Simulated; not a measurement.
# F6YCs2Na, revPBE: a self-consistent calculation at fixed positions

Program: an electronic-structure code (development build), plane waves with its own PAW datasets. The cell matches entry 1539464 of the Crystallography Open Database, at 0.989 times its volume per atom.

## Input

Lengths are in Å, energies in eV and positions fractional. Keys for the starting density, mixing and convergence are left out.

```yaml
crystal:
  lattice:
    - [0.0, 4.520639, 4.520639]
    - [4.520639, 0.0, 4.520639]
    - [4.520639, 4.520639, 0.0]
  atoms:
    - { symbol: F, position: [0.75, 0.25, 0.25] }
    - { symbol: F, position: [0.25, 0.75, 0.25] }
    - { symbol: F, position: [0.25, 0.75, 0.75] }
    - { symbol: F, position: [0.75, 0.25, 0.75] }
    - { symbol: F, position: [0.25, 0.25, 0.75] }
    - { symbol: F, position: [0.75, 0.75, 0.25] }
    - { symbol: "Y", position: [0.0, 0.0, 0.0] }
    - { symbol: Cs, position: [0.25, 0.25, 0.25] }
    - { symbol: Cs, position: [0.75, 0.75, 0.75] }
    - { symbol: Na, position: [0.5, 0.5, 0.5] }
kpoints:
  mp_grid: { grid: [4, 4, 4], shift: [0.0, 0.0, 0.0] }
magnetization:
  spin_polarized: false
scf:
  occupations: { method: fermi_dirac }
  lower_state_search: "off"
hamiltonian:
  pseudopotentials: { kind: paw }
  xc: revpbe
basis:
  ecutwfc: 420
```

## Result

- Free energy: -21572.4204 eV per cell, -2157.2420 eV per atom (its zero depends on the PAW datasets)
- Energy extrapolated to zero smearing: -21572.4204 eV per cell
- Valence electrons: 80
- k-points at the start of the run: 8
- Spin: not polarised

Electrons near each atom are the smooth valence density's integral over a sphere (radii in Å: F 0.96, Y 1.40, Cs 1.40, Na 1.40). The spheres may overlap, only waves up to 11 Å⁻¹ are summed, and the values aren't ionic charges.

| Atom | Electrons |
|---|---|
| F 1 | 6.71 |
| F 2 | 6.71 |
| F 3 | 6.71 |
| F 4 | 6.71 |
| F 5 | 6.71 |
| F 6 | 6.71 |
| Y 7 | 8.86 |
| Cs 8 | 6.72 |
| Cs 9 | 6.72 |
| Na 10 | 8.48 |

Long-wave Fourier components of the smooth valence density, as its integral over the cell times exp(-iG·r), in electrons:

| h k l | d, Å | Re | Im |
|---|---|---|---|
| 0 0 1 | 5.220 | 0.11 | 0.00 |
| 0 1 0 | 5.220 | 0.11 | 0.00 |
| 1 0 0 | 5.220 | 0.11 | 0.00 |
| 1 1 1 | 5.220 | 0.11 | 0.00 |
| 0 1 1 | 4.521 | 17.2 | 0.00 |
| 1 0 1 | 4.521 | 17.2 | 0.00 |
| 1 1 0 | 4.521 | 17.2 | 0.00 |
| 1 2 1 | 3.197 | 7.76 | 0.00 |
| 2 1 1 | 3.197 | 7.76 | 0.00 |
| 0 1 -1 | 3.197 | 7.76 | 0.00 |
| 1 0 -1 | 3.197 | 7.76 | 0.00 |
| 1 1 2 | 3.197 | 7.76 | 0.00 |
| 1 -1 0 | 3.197 | 7.76 | 0.00 |
| 0 1 2 | 2.726 | -1.70 | 0.00 |

This state isn't known to be the ground state.
